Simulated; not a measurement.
# Fe4, a composed functional: a self-consistent calculation at fixed positions

Program: an electronic-structure code (development build), plane waves with its own PAW datasets. The cell is strained, with displaced atoms. It was generated, and needn't be a real material.

## Input

Lengths are in Å, energies in eV and positions fractional. Keys for the starting density, mixing and convergence are left out.

```yaml
crystal:
  lattice:
    - [0.060677, 0.033157, 3.391391]
    - [3.392768, -0.045898, 0.060677]
    - [1.680824, 3.469196, 1.759191]
  atoms:
    - { symbol: Fe, position: [0.985629, 0.004131, 0.008143] }
    - { symbol: Fe, position: [0.505894, 0.47881, 0.004231] }
    - { symbol: Fe, position: [0.753571, 0.240565, 0.507727] }
    - { symbol: Fe, position: [0.247744, 0.73551, 0.510065] }
kpoints:
  mp_grid: { grid: [6, 6, 5], shift: [0.5, 0.5, 0.5] }
magnetization:
  spin_polarized: false
scf:
  occupations: { method: fermi_dirac }
  lower_state_search: "off"
hamiltonian:
  pseudopotentials: { kind: paw }
  xc: { exchange: pbe, correlation: lyp }
basis:
  ecutwfc: 420
```

## Result

- Free energy: -17922.7109 eV per cell, -4480.6777 eV per atom (its zero depends on the PAW datasets)
- Energy extrapolated to zero smearing: -17922.6080 eV per cell
- Valence electrons: 64
- k-points at the start of the run: 90
- Spin: not polarised

Electrons near each atom are the smooth valence density's integral over a sphere (radii in Å: Fe 1.40). The spheres may overlap, only waves up to 11 Å⁻¹ are summed, and the values aren't ionic charges.

| Atom | Electrons |
|---|---|
| Fe 1 | 16.55 |
| Fe 2 | 16.55 |
| Fe 3 | 16.54 |
| Fe 4 | 16.53 |

Long-wave Fourier components of the smooth valence density, as its integral over the cell times exp(-iG·r), in electrons:

| h k l | d, Å | Re | Im |
|---|---|---|---|
| 0 0 1 | 3.474 | 0.02 | 0.42 |
| 0 1 0 | 3.080 | -0.27 | -1.89 |
| 1 0 1 | 3.071 | -0.24 | 1.22 |
| 1 0 0 | 3.022 | 0.39 | 1.47 |
| 0 1 1 | 3.015 | 0.23 | -2.12 |
| 1 1 1 | 2.441 | -0.02 | 0.53 |
| 1 -1 0 | 2.355 | -0.14 | 1.02 |
| 1 1 0 | 2.002 | 33.4 | 2.53 |
| 1 1 2 | 1.993 | 33.3 | -0.64 |
| 1 -1 1 | 1.980 | 32.8 | -3.31 |
| 0 1 -1 | 1.937 | 0.48 | -1.05 |
| 1 0 2 | 1.930 | 0.09 | 0.63 |
| 1 -1 -1 | 1.920 | 31.8 | -0.19 |
| 1 0 -1 | 1.895 | -0.49 | 1.19 |

This state isn't known to be the ground state.
